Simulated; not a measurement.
# Zr4Re8, LDA: a self-consistent calculation at fixed positions

Program: an electronic-structure code (development build), plane waves with its own PAW datasets. The cell is a slab in vacuum. It was generated, and needn't be a real material.

## Input

Lengths are in Å, energies in eV and positions fractional. Keys for the starting density, mixing and convergence are left out.

```yaml
crystal:
  lattice:
    - [5.254318, 0.0, 0.0]
    - [-0.093337, -8.609413, 0.0]
    - [0.0, 0.0, 20.16025572]
  atoms:
    - { symbol: Zr, position: [0.744765, 0.056082, 0.42162164] }
    - { symbol: Zr, position: [0.743994, 0.547824, 0.57343498] }
    - { symbol: Zr, position: [0.747055, 0.44292, 0.42407082] }
    - { symbol: Zr, position: [0.7422, 0.940497, 0.57691229] }
    - { symbol: Re, position: [0.254563, 0.244523, 0.42314337] }
    - { symbol: Re, position: [0.497607, 0.750472, 0.46112945] }
    - { symbol: Re, position: [0.494067, 0.236037, 0.53928557] }
    - { symbol: Re, position: [0.246663, 0.737247, 0.57837836] }
    - { symbol: Re, position: [0.986153, 0.242439, 0.5379079] }
    - { symbol: Re, position: [0.994429, 0.747695, 0.46254477] }
    - { symbol: Re, position: [0.241435, 0.993959, 0.4989338] }
    - { symbol: Re, position: [0.234118, 0.496699, 0.49918756] }
kpoints:
  mp_grid: { grid: [4, 2, 1], shift: [0.0, 0.0, 0.0] }
magnetization:
  spin_polarized: false
scf:
  occupations: { method: fermi_dirac }
  lower_state_search: "off"
hamiltonian:
  pseudopotentials: { kind: paw }
  xc: lda
efield:
  axis: 3
  dipole_correction: true
basis:
  ecutwfc: 420
```

## Result

- Free energy: -101155.9049 eV per cell, -8429.6587 eV per atom (its zero depends on the PAW datasets)
- Energy extrapolated to zero smearing: -101155.6020 eV per cell
- Valence electrons: 168
- k-points at the start of the run: 6
- Spin: not polarised

Electrons near each atom are the smooth valence density's integral over a sphere (radii in Å: Zr 1.40, Re 1.40). The spheres may overlap, only waves up to 11 Å⁻¹ are summed, and the values aren't ionic charges.

| Atom | Electrons |
|---|---|
| Zr 1 | 9.89 |
| Zr 2 | 9.92 |
| Zr 3 | 9.90 |
| Zr 4 | 9.89 |
| Re 5 | 13.61 |
| Re 6 | 13.71 |
| Re 7 | 13.72 |
| Re 8 | 13.58 |
| Re 9 | 13.73 |
| Re 10 | 13.77 |
| Re 11 | 13.85 |
| Re 12 | 13.80 |

Long-wave Fourier components of the smooth valence density, as its integral over the cell times exp(-iG·r), in electrons:

| h k l | d, Å | Re | Im |
|---|---|---|---|
| 0 0 1 | 20.160 | -155 | -0.23 |
| 0 0 2 | 10.080 | 120 | 0.37 |
| 0 1 0 | 8.609 | 0.81 | -0.11 |
| 0 1 1 | 7.918 | -6.94 | -0.28 |
| 0 1 -1 | 7.918 | 5.55 | 0.42 |
| 0 0 3 | 6.720 | -74.5 | -0.38 |
| 0 1 2 | 6.547 | 8.81 | 0.58 |
| 0 1 -2 | 6.547 | -7.99 | -0.48 |
| 0 1 3 | 5.297 | -4.53 | -0.66 |
| 0 1 -3 | 5.297 | 4.33 | 0.25 |
| 1 0 0 | 5.254 | 0.47 | -11.2 |
| 1 0 1 | 5.084 | -0.60 | 12.4 |
| 1 0 -1 | 5.084 | -0.72 | 12.1 |
| 0 0 4 | 5.040 | 30.6 | 0.30 |

This state isn't known to be the ground state.
